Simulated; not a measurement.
# Ca2B6Be2, r2SCAN: a self-consistent calculation at fixed positions

Program: an electronic-structure code (development build), plane waves with its own PAW datasets. The cell is a known structure type with other elements put in, then strained and with its atoms displaced. It was generated, and needn't be a real material.

## Input

Lengths are in Å, energies in eV and positions fractional. Keys for the starting density, mixing and convergence are left out.

```yaml
crystal:
  lattice:
    - [5.053157, -0.162492, 0.044956]
    - [-2.667301, 4.351537, -0.056414]
    - [0.045062, -0.039279, 4.981782]
  atoms:
    - { symbol: Ca, position: [0.313182, 0.66167, 0.258403] }
    - { symbol: Ca, position: [0.663307, 0.3675, 0.742954] }
    - { symbol: B, position: [0.761817, 0.529891, 0.231778] }
    - { symbol: B, position: [0.228489, 0.75651, 0.77791] }
    - { symbol: B, position: [0.449019, 0.244727, 0.239963] }
    - { symbol: B, position: [0.235861, 0.438769, 0.749191] }
    - { symbol: B, position: [0.788574, 0.247583, 0.278074] }
    - { symbol: B, position: [0.538514, 0.76759, 0.743883] }
    - { symbol: Be, position: [0.015087, 0.037871, 0.020744] }
    - { symbol: Be, position: [0.006885, 0.010157, 0.476855] }
kpoints:
  mp_grid: { grid: [4, 4, 4], shift: [0.0, 0.0, 0.5] }
magnetization:
  spin_polarized: false
scf:
  occupations: { method: cold, width: 0.0229 }
  lower_state_search: "off"
hamiltonian:
  pseudopotentials: { kind: paw }
  xc: r2scan
basis:
  ecutwfc: 500
```

## Result

- Free energy: -4764.6885 eV per cell, -476.4689 eV per atom (its zero depends on the PAW datasets)
- Energy extrapolated to zero smearing: -4764.6887 eV per cell
- Valence electrons: 42
- k-points at the start of the run: 32
- Spin: not polarised

Electrons near each atom are the smooth valence density's integral over a sphere (radii in Å: Ca 1.40, B 1.15, Be 1.31). The spheres may overlap, only waves up to 11 Å⁻¹ are summed, and the values aren't ionic charges.

| Atom | Electrons |
|---|---|
| Ca 1 | 8.89 |
| Ca 2 | 8.89 |
| B 3 | 3.52 |
| B 4 | 3.20 |
| B 5 | 3.35 |
| B 6 | 3.30 |
| B 7 | 3.19 |
| B 8 | 3.37 |
| Be 9 | 1.82 |
| Be 10 | 1.79 |

Long-wave Fourier components of the smooth valence density, as its integral over the cell times exp(-iG·r), in electrons:

| h k l | d, Å | Re | Im |
|---|---|---|---|
| 0 0 1 | 4.981 | -0.45 | -0.34 |
| 1 -1 0 | 4.470 | -6.64 | -0.74 |
| 0 1 0 | 4.263 | -10.3 | 0.04 |
| 1 0 0 | 4.223 | -7.36 | -0.84 |
| 1 -1 1 | 3.366 | 5.52 | 1.24 |
| 1 -1 -1 | 3.289 | -4.89 | -2.03 |
| 0 1 -1 | 3.263 | -4.00 | 1.03 |
| 1 0 1 | 3.232 | -5.17 | -1.58 |
| 0 1 1 | 3.215 | 4.31 | -0.57 |
| 1 0 -1 | 3.210 | 5.60 | 0.81 |
| 1 -2 0 | 2.548 | 10.5 | 3.14 |
| 2 -1 0 | 2.522 | 10.3 | 2.00 |
| 0 0 2 | 2.490 | -15.1 | 0.36 |
| 1 1 0 | 2.410 | 10.1 | -0.61 |

This state isn't known to be the ground state.
